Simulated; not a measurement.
# Mn2C2O6, a composed functional: a self-consistent calculation at fixed positions

Program: an electronic-structure code (development build), plane waves with its own PAW datasets. The cell is a slab in vacuum. It was generated, and needn't be a real material.

## Input

Lengths are in Å, energies in eV and positions fractional. Keys for the starting density, mixing and convergence are left out.

```yaml
crystal:
  lattice:
    - [5.8109, 0.0, 0.0]
    - [-0.019694, 4.696188, 0.0]
    - [0.0, 0.0, 12.317443]
  atoms:
    - { symbol: Mn, position: [0.970801, 0.938475, 0.024512] }
    - { symbol: Mn, position: [0.472782, 0.437537, 0.026289] }
    - { symbol: C, position: [0.536026, 0.930229, 0.17922] }
    - { symbol: C, position: [0.047107, 0.413772, 0.176405] }
    - { symbol: O, position: [0.573145, 0.204239, 0.179848] }
    - { symbol: O, position: [0.44928, 0.808099, 0.260562] }
    - { symbol: O, position: [0.648307, 0.842234, 0.106905] }
    - { symbol: O, position: [0.051377, 0.170085, 0.181286] }
    - { symbol: O, position: [0.105727, 0.565886, 0.099185] }
    - { symbol: O, position: [0.95868, 0.566371, 0.257373] }
kpoints:
  mp_grid: { grid: [3, 4, 1], shift: [0.0, 0.5, 0.0] }
magnetization:
  spin_polarized: false
scf:
  occupations: { method: fermi_dirac }
  lower_state_search: "off"
hamiltonian:
  pseudopotentials: { kind: paw }
  xc: { exchange: rpbe, correlation: pbe }
basis:
  ecutwfc: 420
```

## Result

- Free energy: -11709.9382 eV per cell, -1170.9938 eV per atom (its zero depends on the PAW datasets)
- Energy extrapolated to zero smearing: -11709.5509 eV per cell
- Valence electrons: 74
- k-points at the start of the run: 6
- Spin: not polarised

Electrons near each atom are the smooth valence density's integral over a sphere (radii in Å: Mn 1.40, C 1.06, O 0.95). The spheres may overlap, only waves up to 11 Å⁻¹ are summed, and the values aren't ionic charges.

| Atom | Electrons |
|---|---|
| Mn 1 | 13.87 |
| Mn 2 | 13.74 |
| C 3 | 6.49 |
| C 4 | 6.66 |
| O 5 | 5.82 |
| O 6 | 5.84 |
| O 7 | 6.08 |
| O 8 | 6.10 |
| O 9 | 5.98 |
| O 10 | 5.71 |

Long-wave Fourier components of the smooth valence density, as the integral over the cell of the density times exp(-iG·r), in electrons:

| h k l | d, Å | Re | Im |
|---|---|---|---|
| 0 0 1 | 12.317 | 45.5 | -41.4 |
| 0 0 2 | 6.159 | 5.91 | -31.7 |
| 1 0 0 | 5.811 | 1.33 | 1.37 |
| 1 0 1 | 5.255 | 2.01 | 0.49 |
| 1 0 -1 | 5.255 | 0.24 | 1.76 |
| 0 1 0 | 4.696 | -0.69 | 3.62 |
| 0 1 1 | 4.388 | 2.26 | 0.71 |
| 0 1 -1 | 4.388 | -1.81 | 0.10 |
| 1 0 2 | 4.226 | 1.91 | -0.89 |
| 1 0 -2 | 4.226 | -1.07 | 1.03 |
| 0 0 3 | 4.106 | 4.29 | -6.86 |
| 0 1 2 | 3.734 | -2.69 | -0.36 |
| 0 1 -2 | 3.734 | 1.57 | 2.13 |
| 1 -1 0 | 3.660 | 9.10 | 4.71 |

This state isn't known to be the ground state. Spin polarisation was switched off, and a magnetic state may lie much lower.
